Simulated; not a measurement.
# Ti2Gd2Si2, PBE: a self-consistent calculation at fixed positions

Program: an electronic-structure code (development build), plane waves with its own PAW datasets. The cell is strained, with displaced atoms. It was generated, and needn't be a real material.

## Input

Lengths are in Å, energies in eV and positions fractional. Keys for the starting density, mixing and convergence are left out.

```yaml
crystal:
  lattice:
    - [3.976373, 0.027573, -0.011706]
    - [0.027573, 4.04767, -0.051524]
    - [-0.022105, -0.097292, 7.550959]
  atoms:
    - { symbol: Ti, position: [0.719851, 0.283467, 0.996529], spin: 1.0 }
    - { symbol: Ti, position: [0.240094, 0.72654, 0.000734], spin: 1.0 }
    - { symbol: Gd, position: [0.272678, 0.251277, 0.65478], spin: 7.0 }
    - { symbol: Gd, position: [0.732986, 0.738115, 0.394677], spin: 7.0 }
    - { symbol: Si, position: [0.262054, 0.289957, 0.237089] }
    - { symbol: Si, position: [0.710192, 0.741013, 0.753069] }
kpoints:
  mp_grid: { grid: [5, 5, 3], shift: [0.0, 0.0, 0.0] }
magnetization:
  spin_polarized: true
scf:
  occupations: { method: gaussian, width: 0.0692 }
hamiltonian:
  pseudopotentials: { kind: paw }
  xc: pbe
basis:
  ecutwfc: 420
```

## Result

- Free energy: -24938.2440 eV per cell, -4156.3740 eV per atom (its zero depends on the PAW datasets)
- Energy extrapolated to zero smearing: -24938.2390 eV per cell
- Valence electrons: 68
- k-points at the start of the run: 38
- Spin: collinear
- Total spin moment of the cell: about 13.9 μB

Electrons near each atom are the smooth valence density's integral over a sphere (radii in Å: Ti 1.40, Gd 1.40, Si 1.40). The spheres may overlap, only waves up to 11 Å⁻¹ are summed, and the values aren't ionic charges. The spin moments are the program's own, from other spheres that don't overlap.

| Atom | Electrons | Spin moment, μB |
|---|---|---|
| Ti 1 | 10.95 | -0.43 |
| Ti 2 | 10.94 | -0.42 |
| Gd 3 | 15.89 | 7.08 |
| Gd 4 | 15.81 | 7.06 |
| Si 5 | 3.45 | -0.03 |
| Si 6 | 3.62 | -0.03 |

Long-wave Fourier components of the smooth valence density, as its integral over the cell times exp(-iG·r), in electrons:

| h k l | d, Å | Re | Im |
|---|---|---|---|
| 0 0 1 | 7.549 | 0.34 | 3.64 |
| 0 1 0 | 4.046 | -4.99 | 0.12 |
| 1 0 0 | 3.976 | -5.05 | -0.15 |
| 0 0 2 | 3.775 | 11.8 | 0.50 |
| 0 1 -1 | 3.605 | -16.4 | -3.49 |
| 0 1 1 | 3.529 | 11.8 | -1.90 |
| 1 0 -1 | 3.526 | -12.6 | -1.97 |
| 1 0 1 | 3.510 | 14.3 | -3.87 |
| 1 1 0 | 2.856 | -7.71 | 1.02 |
| 1 -1 0 | 2.817 | 8.22 | -2.71 |
| 0 1 -2 | 2.796 | 15.9 | 6.62 |
| 1 0 -2 | 2.745 | 18.1 | 5.42 |
| 1 0 2 | 2.730 | -18.7 | 5.87 |
| 0 1 2 | 2.726 | -20.1 | 5.17 |

This state isn't known to be the ground state.
